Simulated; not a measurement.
# Li5Zn5P5, r2SCAN: a self-consistent calculation at fixed positions

Program: an electronic-structure code (development build), plane waves with its own PAW datasets. The cell is a slab in vacuum. It was generated, and needn't be a real material.

## Input

Lengths are in Å, energies in eV and positions fractional. Keys for the starting density, mixing and convergence are left out.

```yaml
crystal:
  lattice:
    - [4.103661, 0.0, 0.0]
    - [-1.973807, 3.611149, 0.0]
    - [0.0, 0.0, 28.505571]
  atoms:
    - { symbol: Li, position: [0.987869, 0.930513, 0.074707] }
    - { symbol: Li, position: [0.739096, 0.328916, 0.193446] }
    - { symbol: Li, position: [0.373764, 0.602695, 0.308338] }
    - { symbol: Li, position: [0.117538, 0.013279, 0.436156] }
    - { symbol: Li, position: [0.732184, 0.267369, 0.555386] }
    - { symbol: Zn, position: [0.671912, 0.241962, 0.011465] }
    - { symbol: Zn, position: [0.370474, 0.634268, 0.122143] }
    - { symbol: Zn, position: [0.043012, 0.005628, 0.265201] }
    - { symbol: Zn, position: [0.792527, 0.326605, 0.35942] }
    - { symbol: Zn, position: [0.481069, 0.667384, 0.484266] }
    - { symbol: P, position: [0.752298, 0.28824, 0.109572] }
    - { symbol: P, position: [0.417619, 0.663377, 0.221025] }
    - { symbol: P, position: [0.064021, 0.952893, 0.348488] }
    - { symbol: P, position: [0.717116, 0.3496, 0.459867] }
    - { symbol: P, position: [0.426826, 0.665993, 0.579883] }
kpoints:
  mp_grid: { grid: [5, 5, 1], shift: [0.5, 0.0, 0.0] }
magnetization:
  spin_polarized: false
scf:
  occupations: { method: fermi_dirac }
  lower_state_search: "off"
hamiltonian:
  pseudopotentials: { kind: paw }
  xc: r2scan
basis:
  ecutwfc: 500
```

## Result

- Free energy: -21452.0716 eV per cell, -1430.1381 eV per atom (its zero depends on the PAW datasets)
- Energy extrapolated to zero smearing: -21451.9830 eV per cell
- Valence electrons: 100
- k-points at the start of the run: 13
- Spin: not polarised

Electrons near each atom are the smooth valence density's integral over a sphere (radii in Å: Li 1.40, Zn 1.40, P 1.39). The spheres may overlap, only waves up to 11 Å⁻¹ are summed, and the values aren't ionic charges.

| Atom | Electrons |
|---|---|
| Li 1 | 2.80 |
| Li 2 | 2.92 |
| Li 3 | 2.93 |
| Li 4 | 3.02 |
| Li 5 | 2.81 |
| Zn 6 | 10.87 |
| Zn 7 | 11.34 |
| Zn 8 | 11.20 |
| Zn 9 | 11.38 |
| Zn 10 | 11.44 |
| P 11 | 4.69 |
| P 12 | 4.42 |
| P 13 | 4.71 |
| P 14 | 4.71 |
| P 15 | 4.03 |

Long-wave Fourier components of the smooth valence density, as its integral over the cell times exp(-iG·r), in electrons:

| h k l | d, Å | Re | Im |
|---|---|---|---|
| 0 0 1 | 28.506 | -10.3 | -49.3 |
| 0 0 2 | 14.253 | 12.9 | -3.07 |
| 0 0 3 | 9.502 | 0.18 | -8.97 |
| 0 0 4 | 7.126 | 6.56 | -11.9 |
| 0 0 5 | 5.701 | -8.48 | -0.57 |
| 0 0 6 | 4.751 | 7.41 | 8.30 |
| 0 0 7 | 4.072 | 2.74 | 1.77 |
| 0 1 0 | 3.611 | -6.41 | -4.34 |
| 1 0 0 | 3.601 | -9.37 | 9.88 |
| 0 1 1 | 3.583 | 1.34 | -7.97 |
| 0 1 -1 | 3.583 | 4.60 | -6.13 |
| 1 0 1 | 3.572 | 0.00 | -5.19 |
| 1 0 -1 | 3.572 | -0.81 | 6.49 |
| 0 0 8 | 3.563 | 26.8 | 14.1 |

This state isn't known to be the ground state.
